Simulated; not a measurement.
# Sn2Lu2Au2, a composed functional: a self-consistent calculation at fixed positions

Program: an electronic-structure code (development build), plane waves with its own PAW datasets. The cell is a known structure type with other elements put in, at an estimated volume. It was generated, and needn't be a real material.

## Input

Lengths are in Å, energies in eV and positions fractional. Keys for the starting density, mixing and convergence are left out.

```yaml
crystal:
  lattice:
    - [4.663572, 0.0, 0.0]
    - [-2.331786, 4.038774, 0.0]
    - [0.0, 0.0, 7.276581]
  atoms:
    - { symbol: Sn, position: [0.3333, 0.6667, 0.279] }
    - { symbol: Sn, position: [0.6666, 0.3333, 0.779] }
    - { symbol: Lu, position: [0.0, 0.0, 0.0] }
    - { symbol: Lu, position: [0.0, 0.0, 0.5] }
    - { symbol: Au, position: [0.3333, 0.6667, 0.685] }
    - { symbol: Au, position: [0.6666, 0.3333, 0.185] }
kpoints:
  mp_grid: { grid: [3, 3, 2], shift: [0, 0, 0] }
magnetization:
  spin_polarized: false
scf:
  occupations: { method: fermi_dirac, width: 0.0597 }
hamiltonian:
  pseudopotentials: { kind: paw }
  xc:
    exchange: pbe
    correlation: pbe
    exx: [{ coeff: 0.195, omega: 1.191 }, { coeff: 0.052 }]
basis:
  ecutwfc: 420
```

## Result

The hybrid ran on the mesh above. Its free energy and density were then corrected to a 5×5×3 mesh, by adding the change that a PBE run showed between the two meshes.

- Free energy: -67822.7447 eV per cell, -11303.7908 eV per atom (its zero depends on the PAW datasets)
- Valence electrons: 116
- k-points at the start of the run: 8
- Spin: not polarised

Electrons near each atom are the smooth valence density's integral over a sphere (radii in Å: Sn 1.40, Lu 1.40, Au 1.40). The spheres may overlap, only waves up to 11 Å⁻¹ are summed, and the values aren't ionic charges.

| Atom | Electrons |
|---|---|
| Sn 1 | 12.39 |
| Sn 2 | 12.39 |
| Lu 3 | 22.79 |
| Lu 4 | 22.79 |
| Au 5 | 17.96 |
| Au 6 | 17.96 |

Long-wave Fourier components of the smooth valence density, as the integral over the cell of the density times exp(-iG·r), in electrons:

| h k l | d, Å | Re | Im |
|---|---|---|---|
| 0 1 0 | 4.039 | 15.0 | 0.00 |
| 1 0 0 | 4.039 | 15.0 | -0.01 |
| 1 -1 0 | 4.039 | 15.0 | -0.01 |
| 0 0 2 | 3.638 | 1.58 | -13.0 |
| 0 1 1 | 3.531 | -5.35 | -12.1 |
| 0 1 -1 | 3.531 | 5.35 | -12.1 |
| 1 0 1 | 3.531 | 5.35 | 12.1 |
| 1 0 -1 | 3.531 | -5.35 | 12.1 |
| 1 -1 1 | 3.531 | -5.35 | -12.1 |
| 1 -1 -1 | 3.531 | 5.35 | -12.1 |
| 0 1 2 | 2.703 | 46.2 | 5.02 |
| 0 1 -2 | 2.703 | 46.2 | -5.02 |
| 1 0 2 | 2.703 | 46.2 | 5.03 |
| 1 0 -2 | 2.703 | 46.2 | -5.02 |

This state isn't known to be the ground state.
